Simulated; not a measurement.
# LuGaNi4, r2SCAN: a self-consistent calculation at fixed positions

Program: an electronic-structure code (development build), plane waves with its own PAW datasets. The cell is a known structure type with other elements put in, then strained and with its atoms displaced. It was generated, and needn't be a real material.

## Input

Lengths are in Å, energies in eV and positions fractional. Keys for the starting density, mixing and convergence are left out.

```yaml
crystal:
  lattice:
    - [0.155382, 3.28006, 3.448969]
    - [3.419099, 0.104235, 3.500116]
    - [3.440423, 3.352532, 0.08291]
  atoms:
    - { symbol: Lu, position: [0.034091, 0.9949, 0.984391] }
    - { symbol: Ga, position: [0.227595, 0.243787, 0.227066] }
    - { symbol: Ni, position: [0.610808, 0.617103, 0.64453] }
    - { symbol: Ni, position: [0.110843, 0.68045, 0.609284] }
    - { symbol: Ni, position: [0.631434, 0.632097, 0.164557] }
    - { symbol: Ni, position: [0.589641, 0.152252, 0.611306] }
kpoints:
  mp_grid: { grid: [5, 5, 5], shift: [0.5, 0.0, 0.0] }
magnetization:
  spin_polarized: false
scf:
  occupations: { method: fermi_dirac, width: 0.1428 }
  lower_state_search: "off"
hamiltonian:
  pseudopotentials: { kind: paw }
  xc: r2scan
basis:
  ecutwfc: 500
```

## Result

- Free energy: -41917.0013 eV per cell, -6986.1669 eV per atom (its zero depends on the PAW datasets)
- Energy extrapolated to zero smearing: -41916.8641 eV per cell
- Valence electrons: 110
- k-points at the start of the run: 63
- Spin: not polarised

Electrons near each atom are the smooth valence density's integral over a sphere (radii in Å: Lu 1.40, Ga 1.40, Ni 1.38). The spheres may overlap, only waves up to 11 Å⁻¹ are summed, and the values aren't ionic charges.

| Atom | Electrons |
|---|---|
| Lu 1 | 23.25 |
| Ga 2 | 12.28 |
| Ni 3 | 18.10 |
| Ni 4 | 18.23 |
| Ni 5 | 18.25 |
| Ni 6 | 18.15 |

Long-wave Fourier components of the smooth valence density, as its integral over the cell times exp(-iG·r), in electrons:

| h k l | d, Å | Re | Im |
|---|---|---|---|
| 1 1 1 | 3.997 | -8.27 | -8.65 |
| 0 0 1 | 3.872 | -3.86 | 10.0 |
| 0 1 0 | 3.830 | 0.86 | 13.0 |
| 1 0 0 | 3.757 | -2.51 | 4.85 |
| 1 1 0 | 3.431 | 12.4 | -5.43 |
| 0 1 1 | 3.346 | 9.43 | 0.45 |
| 1 0 1 | 3.261 | 14.0 | -4.94 |
| 1 2 1 | 2.444 | 20.1 | -8.74 |
| 1 1 2 | 2.400 | 23.5 | 13.6 |
| 2 1 1 | 2.373 | 19.5 | -1.33 |
| 0 1 -1 | 2.354 | 21.6 | -4.29 |
| 1 0 -1 | 2.350 | 21.5 | -2.69 |
| 1 -1 0 | 2.276 | 23.2 | -11.5 |
| 2 2 1 | 2.093 | 33.9 | -22.3 |

This state isn't known to be the ground state.
